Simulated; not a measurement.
# Na3Cr3Se6, r2SCAN: a self-consistent calculation at fixed positions

Program: an electronic-structure code (development build), plane waves with its own PAW datasets. The cell is a slab in vacuum. It was generated, and needn't be a real material.

## Input

Lengths are in Å, energies in eV and positions fractional. Keys for the starting density, mixing and convergence are left out.

```yaml
crystal:
  lattice:
    - [3.83102, 0.0, 0.0]
    - [0.253016, -7.133413, 0.0]
    - [0.0, 0.0, 21.768595]
  atoms:
    - { symbol: Na, position: [0.13664, 0.40778, 0.110958] }
    - { symbol: Na, position: [0.738401, 0.277726, 0.254308] }
    - { symbol: Na, position: [0.301743, 0.179795, 0.394766] }
    - { symbol: Cr, position: [0.687898, 0.900276, 0.110984] }
    - { symbol: Cr, position: [0.246372, 0.800636, 0.244337] }
    - { symbol: Cr, position: [0.813847, 0.684432, 0.391992] }
    - { symbol: Se, position: [0.146107, 0.753525, 0.044609] }
    - { symbol: Se, position: [0.728444, 0.641729, 0.181618] }
    - { symbol: Se, position: [0.271242, 0.525689, 0.327795] }
    - { symbol: Se, position: [0.614367, 0.171442, 0.035254] }
    - { symbol: Se, position: [0.205574, 0.056488, 0.171932] }
    - { symbol: Se, position: [0.759449, 0.947728, 0.316543] }
kpoints:
  mp_grid: { grid: [5, 3, 1], shift: [0.5, 0.0, 0.0] }
magnetization:
  spin_polarized: false
scf:
  occupations: { method: fermi_dirac }
  lower_state_search: "off"
hamiltonian:
  pseudopotentials: { kind: paw }
  xc: r2scan
basis:
  ecutwfc: 500
```

## Result

- Free energy: -47482.6902 eV per cell, -3956.8908 eV per atom (its zero depends on the PAW datasets)
- Energy extrapolated to zero smearing: -47482.3650 eV per cell
- Valence electrons: 165
- k-points at the start of the run: 8
- Spin: not polarised

Electrons near each atom are the smooth valence density's integral over a sphere (radii in Å: Na 1.40, Cr 1.40, Se 1.40). The spheres may overlap, only waves up to 11 Å⁻¹ are summed, and the values aren't ionic charges.

| Atom | Electrons |
|---|---|
| Na 1 | 8.31 |
| Na 2 | 8.28 |
| Na 3 | 8.19 |
| Cr 4 | 13.22 |
| Cr 5 | 13.13 |
| Cr 6 | 12.91 |
| Se 7 | 14.86 |
| Se 8 | 15.14 |
| Se 9 | 15.07 |
| Se 10 | 14.78 |
| Se 11 | 15.14 |
| Se 12 | 15.10 |

Long-wave Fourier components of the smooth valence density, as the integral over the cell of the density times exp(-iG·r), in electrons:

| h k l | d, Å | Re | Im |
|---|---|---|---|
| 0 0 1 | 21.769 | 31.0 | -116 |
| 0 0 2 | 10.884 | -23.9 | -15.8 |
| 0 0 3 | 7.256 | 19.6 | -24.7 |
| 0 1 0 | 7.133 | 15.7 | 26.7 |
| 0 1 1 | 6.779 | 37.1 | -8.62 |
| 0 1 -1 | 6.779 | -7.22 | 9.28 |
| 0 1 2 | 5.966 | 2.61 | -25.0 |
| 0 1 -2 | 5.966 | 0.38 | 3.40 |
| 0 0 4 | 5.442 | -16.2 | -21.2 |
| 0 1 3 | 5.087 | -2.38 | -2.46 |
| 0 1 -3 | 5.087 | -3.86 | 1.10 |
| 0 0 5 | 4.354 | 9.13 | 1.43 |
| 0 1 4 | 4.327 | 5.58 | -7.92 |
| 0 1 -4 | 4.327 | 4.53 | -2.14 |

This state isn't known to be the ground state. Spin polarisation was switched off, and a magnetic state may lie much lower.
